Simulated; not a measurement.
# Cu2Si2Gd, a composed functional: a self-consistent calculation at fixed positions

Program: an electronic-structure code (development build), plane waves with its own PAW datasets. The cell matches entry 1537732 of the Crystallography Open Database, at 1.043 times its volume per atom.

## Input

Lengths are in Å, energies in eV and positions fractional. Keys for the starting density, mixing and convergence are left out.

```yaml
crystal:
  lattice:
    - [0.0, 3.976881, 0.0]
    - [3.976881, 0.0, 0.0]
    - [1.98844, 1.98844, -5.066416]
  atoms:
    - { symbol: Cu, position: [0.75, 0.25, 0.5], spin: 1.0 }
    - { symbol: Cu, position: [0.25, 0.75, 0.5], spin: 1.0 }
    - { symbol: Si, position: [0.368, 0.368, 0.264] }
    - { symbol: Si, position: [0.632, 0.632, 0.736] }
    - { symbol: Gd, position: [0.0, 0.0, 0.0], spin: 7.0 }
kpoints:
  mp_grid: { grid: [3, 3, 2], shift: [0, 0, 0] }
magnetization:
  spin_polarized: true
scf:
  occupations: { method: fermi_dirac }
  lower_state_search: full
hamiltonian:
  pseudopotentials: { kind: paw }
  xc: { preset: r2scan0, exx: 0.252 }
basis:
  ecutwfc: 500
```

## Result

The hybrid ran on the mesh above. Its free energy and density were then corrected to a 5×5×4 mesh, by adding the change that an r2SCAN run showed between the two meshes.

- Free energy: -23882.8278 eV per cell, -4776.5656 eV per atom (its zero depends on the PAW datasets)
- Valence electrons: 64
- Spin: collinear
- Total spin moment of the cell: about 7.2 μB

Electrons near each atom are the smooth valence density's integral over a sphere (radii in Å: Cu 1.40, Si 1.40, Gd 1.40). The spheres may overlap, only waves up to 11 Å⁻¹ are summed, and the values aren't ionic charges. The spin moments are the program's own, from other spheres that don't overlap.

| Atom | Electrons | Spin moment, μB |
|---|---|---|
| Cu 1 | 19.02 | 0.00 |
| Cu 2 | 19.02 | 0.00 |
| Si 3 | 3.61 | -0.01 |
| Si 4 | 3.61 | -0.01 |
| Gd 5 | 15.65 | 7.17 |

Long-wave Fourier components of the smooth valence density, as its integral over the cell times exp(-iG·r), in electrons:

| h k l | d, Å | Re | Im |
|---|---|---|---|
| 0 0 1 | 5.066 | -20.4 | 0.00 |
| 0 1 0 | 3.702 | 9.77 | 0.00 |
| 0 1 1 | 3.702 | 9.77 | 0.00 |
| 1 0 0 | 3.702 | 9.78 | 0.00 |
| 1 0 1 | 3.702 | 9.79 | 0.00 |
| 1 1 1 | 2.812 | -17.0 | 0.00 |
| 1 -1 0 | 2.812 | -17.0 | 0.00 |
| 0 1 2 | 2.574 | 9.90 | 0.00 |
| 1 0 2 | 2.574 | 9.91 | 0.00 |
| 0 1 -1 | 2.574 | 9.89 | 0.00 |
| 1 0 -1 | 2.574 | 9.90 | 0.00 |
| 0 0 2 | 2.533 | 34.4 | 0.00 |
| 1 1 0 | 2.459 | 34.7 | 0.00 |
| 1 1 2 | 2.459 | 34.7 | 0.00 |

This state isn't known to be the ground state.
